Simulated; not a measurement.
# Br2Ti, LDA +U with spin-orbit coupling: a self-consistent calculation at fixed positions

Program: an electronic-structure code (development build), plane waves with its own PAW datasets. The cell is strained, with displaced atoms. It was generated, and needn't be a real material.

## Input

Lengths are in Å, energies in eV and positions fractional. Keys for the starting density, mixing and convergence are left out.

```yaml
crystal:
  lattice:
    - [3.567389, -0.009456, 0.01462]
    - [-1.791883, 3.151861, -0.030695]
    - [0.026153, -0.048305, 6.391158]
  atoms:
    - { symbol: Br, position: [0.265989, 0.665191, 0.245377] }
    - { symbol: Br, position: [0.570554, 0.248472, 0.767021] }
    - { symbol: Ti, position: [0.000682, 0.035798, 0.958333], spin: 1, spin_axis: [0.00409, -0.00756, 0.99996] }
kpoints:
  mp_grid: { grid: [6, 6, 3], shift: [0.5, 0.5, 0.0] }
magnetization:
  noncollinear: true
  spin_orbit: true
scf:
  occupations: { method: fermi_dirac }
hamiltonian:
  pseudopotentials: { kind: paw_fr }
  xc: lda
  hubbard:
    projectors: all-electron-ortho-atomic
    sites: [{ species: Ti, l: d, u_eff: 6.76 }]
basis:
  ecutwfc: 420
```

## Result

- Free energy: -7837.0953 eV per cell, -2612.3651 eV per atom (its zero depends on the PAW datasets)
- Energy extrapolated to zero smearing: -7837.0953 eV per cell
- Valence electrons: 26
- k-points at the start of the run: 108
- Spin: spinor wavefunctions
- Total spin moment of the cell: about (-2.0, -0.2, 0.1) μB

Electrons near each atom are the smooth valence density's integral over a sphere (radii in Å: Br 1.40, Ti 1.40). The spheres may overlap, only waves up to 11 Å⁻¹ are summed, and the values aren't ionic charges. The spin moments are the program's own, under a smooth weight round each atom that overlaps its neighbours', so an atom can show some of a neighbour's spin and they needn't add up to the total.

| Atom | Electrons | Spin moment (x, y, z), μB |
|---|---|---|
| Br 1 | 6.14 | -0.01, 0.00, 0.00 |
| Br 2 | 6.50 | -0.11, -0.01, 0.01 |
| Ti 3 | 11.19 | -1.48, -0.15, 0.10 |

Eigenvalues of the Hubbard occupation matrices (spin and orbital together):

- Ti 3 3d: 0.03 0.05 0.05 0.06 0.11 0.14 0.15 0.20 0.97 0.98

Long-wave Fourier components of the smooth valence density, as its integral over the cell times exp(-iG·r), in electrons:

| h k l | d, Å | Re | Im |
|---|---|---|---|
| 0 0 1 | 6.391 | 10.8 | 2.57 |
| 0 0 2 | 3.195 | 0.33 | 4.39 |
| 0 1 0 | 3.147 | 5.84 | -2.18 |
| 1 -1 0 | 3.110 | 3.48 | 0.66 |
| 1 0 0 | 3.097 | 4.37 | -1.75 |
| 0 1 -1 | 2.840 | 1.35 | -4.90 |
| 1 -1 1 | 2.813 | 9.67 | 3.92 |
| 0 1 1 | 2.807 | 11.7 | 1.35 |
| 1 0 -1 | 2.787 | 9.87 | 0.19 |
| 1 0 1 | 2.786 | 2.91 | -0.25 |
| 1 -1 -1 | 2.781 | 3.00 | -1.41 |
| 0 1 -2 | 2.259 | 4.40 | -3.85 |
| 1 -1 2 | 2.245 | 6.11 | 4.18 |
| 0 1 2 | 2.225 | 6.52 | 1.99 |

This state isn't known to be the ground state.
